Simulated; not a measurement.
# K4TlP2, PBE: a self-consistent calculation at fixed positions

Program: an electronic-structure code (development build), plane waves with its own PAW datasets. The cell is a known structure type with other elements put in, then strained and with its atoms displaced. It was generated, and needn't be a real material.

## Input

Lengths are in Å, energies in eV and positions fractional. Keys for the starting density, mixing and convergence are left out.

```yaml
crystal:
  lattice:
    - [2.940554, 5.082446, -0.003186]
    - [-2.939615, 5.081904, -0.005357]
    - [0.003129, -3.395935, 9.302278]
  atoms:
    - { symbol: K, position: [0.385513, 0.383786, 0.166327] }
    - { symbol: K, position: [0.61535, 0.615054, 0.84129] }
    - { symbol: Tl, position: [0.001907, 0.988267, 0.999243] }
    - { symbol: P, position: [0.083099, 0.091088, 0.259594] }
    - { symbol: P, position: [0.903843, 0.917311, 0.732677] }
    - { symbol: K, position: [0.205491, 0.203464, 0.618531] }
    - { symbol: K, position: [0.790232, 0.791317, 0.380194] }
kpoints:
  mp_grid: { grid: [4, 4, 2], shift: [0.0, 0.0, 0.5] }
magnetization:
  spin_polarized: false
scf:
  occupations: { method: fermi_dirac }
  lower_state_search: "off"
hamiltonian:
  pseudopotentials: { kind: paw }
  xc: pbe
basis:
  ecutwfc: 420
```

## Result

- Free energy: -19108.0851 eV per cell, -2729.7264 eV per atom (its zero depends on the PAW datasets)
- Energy extrapolated to zero smearing: -19108.0224 eV per cell
- Valence electrons: 59
- k-points at the start of the run: 16
- Spin: not polarised

Electrons near each atom are the smooth valence density's integral over a sphere (radii in Å: K 1.40, Tl 1.40, P 1.39). The spheres may overlap, only waves up to 11 Å⁻¹ are summed, and the values aren't ionic charges.

| Atom | Electrons |
|---|---|
| K 1 | 7.83 |
| K 2 | 7.82 |
| Tl 3 | 11.42 |
| P 4 | 4.33 |
| P 5 | 4.28 |
| K 6 | 7.82 |
| K 7 | 7.82 |

Long-wave Fourier components of the smooth valence density, as its integral over the cell times exp(-iG·r), in electrons:

| h k l | d, Å | Re | Im |
|---|---|---|---|
| 0 0 1 | 9.299 | 7.77 | -0.20 |
| 1 0 0 | 5.007 | 9.58 | 0.21 |
| 0 1 0 | 5.005 | 9.79 | 0.60 |
| 1 1 -1 | 5.001 | 9.36 | 0.35 |
| 0 1 -1 | 4.783 | 3.78 | 0.46 |
| 1 0 -1 | 4.782 | 3.92 | -0.18 |
| 1 1 0 | 4.772 | 3.02 | 0.32 |
| 0 0 2 | 4.650 | -2.47 | 0.05 |
| 1 0 1 | 4.111 | -0.89 | 0.11 |
| 1 1 -2 | 4.111 | -0.76 | 0.15 |
| 0 1 1 | 4.108 | -0.96 | 1.09 |
| 0 1 -2 | 3.763 | 26.2 | 1.60 |
| 1 0 -2 | 3.761 | 26.3 | 0.42 |
| 1 1 1 | 3.754 | 25.9 | 0.51 |

This state isn't known to be the ground state.
